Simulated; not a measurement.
# Bi2F2Br2, PBE: a self-consistent calculation at fixed positions

Program: an electronic-structure code (development build), plane waves with its own PAW datasets. The cell is a known structure type with other elements put in, then strained and with its atoms displaced. It was generated, and needn't be a real material.

## Input

Lengths are in Å, energies in eV and positions fractional. Keys for the starting density, mixing and convergence are left out.

```yaml
crystal:
  lattice:
    - [4.274254, -0.016132, 0.017034]
    - [-0.016132, 4.289291, 0.013211]
    - [0.03093, 0.023989, 7.722504]
  atoms:
    - { symbol: Bi, position: [0.995995, 0.464556, 0.191057] }
    - { symbol: Bi, position: [0.522942, 0.024219, 0.800567] }
    - { symbol: F, position: [0.001856, 0.042468, 0.016991] }
    - { symbol: F, position: [0.477174, 0.4874, 0.989944] }
    - { symbol: Br, position: [0.032917, 0.540988, 0.635584] }
    - { symbol: Br, position: [0.528977, 0.007753, 0.343042] }
kpoints:
  mp_grid: { grid: [4, 4, 3], shift: [0.5, 0.0, 0.0] }
magnetization:
  spin_polarized: false
scf:
  occupations: { method: fermi_dirac }
  lower_state_search: "off"
hamiltonian:
  pseudopotentials: { kind: paw }
  xc: pbe
basis:
  ecutwfc: 420
```

## Result

- Free energy: -31976.7914 eV per cell, -5329.4652 eV per atom (its zero depends on the PAW datasets)
- Energy extrapolated to zero smearing: -31976.7275 eV per cell
- Valence electrons: 58
- k-points at the start of the run: 24
- Spin: not polarised

Electrons near each atom are the smooth valence density's integral over a sphere (radii in Å: Bi 1.40, F 0.96, Br 1.40). The spheres may overlap, only waves up to 11 Å⁻¹ are summed, and the values aren't ionic charges.

| Atom | Electrons |
|---|---|
| Bi 1 | 12.50 |
| Bi 2 | 12.47 |
| F 3 | 6.65 |
| F 4 | 6.63 |
| Br 5 | 5.98 |
| Br 6 | 6.01 |

Long-wave Fourier components of the smooth valence density, as its integral over the cell times exp(-iG·r), in electrons:

| h k l | d, Å | Re | Im |
|---|---|---|---|
| 0 0 1 | 7.722 | 15.0 | -0.53 |
| 0 1 0 | 4.289 | 0.10 | -5.07 |
| 1 0 0 | 4.274 | 0.13 | 0.69 |
| 0 0 2 | 3.861 | -5.21 | -1.60 |
| 0 1 1 | 3.760 | -1.94 | 6.67 |
| 1 0 1 | 3.752 | 0.31 | -12.9 |
| 0 1 -1 | 3.740 | 1.34 | -14.1 |
| 1 0 -1 | 3.727 | -0.07 | 12.3 |
| 1 -1 0 | 3.039 | -10.7 | 3.46 |
| 1 1 0 | 3.016 | -9.92 | 2.04 |
| 0 1 2 | 2.879 | -1.39 | 12.7 |
| 1 0 2 | 2.877 | -0.29 | -18.0 |
| 0 1 -2 | 2.861 | -1.59 | -12.0 |
| 1 0 -2 | 2.854 | 2.38 | 14.0 |

This state isn't known to be the ground state.
